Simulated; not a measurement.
# Fe2P2O6, PBE +U: a self-consistent calculation at fixed positions

Program: an electronic-structure code (development build), plane waves with its own PAW datasets. The cell is a known structure type with other elements put in, at an estimated volume. It was generated, and needn't be a real material.

## Input

Lengths are in Å, energies in eV and positions fractional. Keys for the starting density, mixing and convergence are left out.

```yaml
crystal:
  lattice:
    - [4.63464715, 0.0, 0.0]
    - [-2.31732358, 4.01372413, 0.0]
    - [0.0, -2.67581278, 4.4454091]
  symmetry: { detect: false, time_reversal: true }
  atoms:
    - { symbol: Fe, position: [0.0, 0.0, 0.0], spin: 4.0 }
    - { symbol: Fe, position: [0.5, 0.0, 0.5], spin: -4.0 }
    - { symbol: P, position: [0.25, 0.5, 0.75] }
    - { symbol: P, position: [0.75, 0.5, 0.25] }
    - { symbol: O, position: [0.5401, 0.5, 0.75] }
    - { symbol: O, position: [0.25, 0.7901, 0.75] }
    - { symbol: O, position: [0.9599, 0.2099, 0.75] }
    - { symbol: O, position: [0.4599, 0.5, 0.25] }
    - { symbol: O, position: [0.75, 0.2099, 0.25] }
    - { symbol: O, position: [0.0401, 0.7901, 0.25] }
kpoints:
  mp_grid: { grid: [5, 5, 4], shift: [0.0, 0.0, 0.5] }
magnetization:
  spin_polarized: true
scf:
  occupations: { method: fermi_dirac }
  lower_state_search: "off"
hamiltonian:
  pseudopotentials: { kind: paw }
  xc: pbe
  hubbard:
    projectors: all-electron-ortho-atomic
    sites:
      - { l: d, u: 4.33, j: 0.8, site: 0 }
      - { l: d, u: 4.33, j: 0.8, site: 1 }
basis:
  ecutwfc: 420
```

## Result

- Free energy: -13861.4382 eV per cell, -1386.1438 eV per atom (its zero depends on the PAW datasets)
- Energy extrapolated to zero smearing: -13861.4303 eV per cell
- Valence electrons: 78
- k-points at the start of the run: 50
- Spin: collinear
- Total spin moment of the cell: about 0.0 μB

Electrons near each atom are the smooth valence density's integral over a sphere (radii in Å: Fe 1.40, P 1.39, O 0.95). The spheres may overlap, only waves up to 11 Å⁻¹ are summed, and the values aren't ionic charges. The spin moments are the program's own, from other spheres that don't overlap.

| Atom | Electrons | Spin moment, μB |
|---|---|---|
| Fe 1 | 16.49 | 2.49 |
| Fe 2 | 16.49 | -2.49 |
| P 3 | 11.85 | 0.00 |
| P 4 | 11.85 | 0.00 |
| O 5 | 6.21 | 0.00 |
| O 6 | 6.21 | 0.00 |
| O 7 | 6.21 | 0.00 |
| O 8 | 6.21 | 0.00 |
| O 9 | 6.21 | 0.00 |
| O 10 | 6.21 | 0.00 |

Long-wave Fourier components of the smooth valence density, as its integral over the cell times exp(-iG·r), in electrons:

| h k l | d, Å | Re | Im |
|---|---|---|---|
| 0 1 0 | 3.439 | 15.7 | 0.00 |
| 1 -1 1 | 3.439 | 15.7 | 0.00 |
| 1 0 -1 | 3.439 | 15.7 | 0.00 |
| 1 -1 -1 | 2.565 | 27.4 | 0.00 |
| 1 0 1 | 2.565 | 27.5 | 0.00 |
| 0 1 -2 | 2.565 | 27.4 | 0.00 |
| 1 -2 1 | 2.317 | 11.0 | 0.00 |
| 1 1 -1 | 2.317 | 11.0 | 0.00 |
| 2 -1 0 | 2.317 | 11.0 | 0.00 |
| 0 0 2 | 2.223 | -3.93 | 0.00 |
| 0 1 1 | 2.221 | -0.11 | 0.00 |
| 1 -1 2 | 2.221 | 0.11 | 0.00 |
| 1 -2 0 | 2.055 | -15.6 | 0.00 |
| 1 1 0 | 2.055 | 15.5 | 0.00 |

This state isn't known to be the ground state.
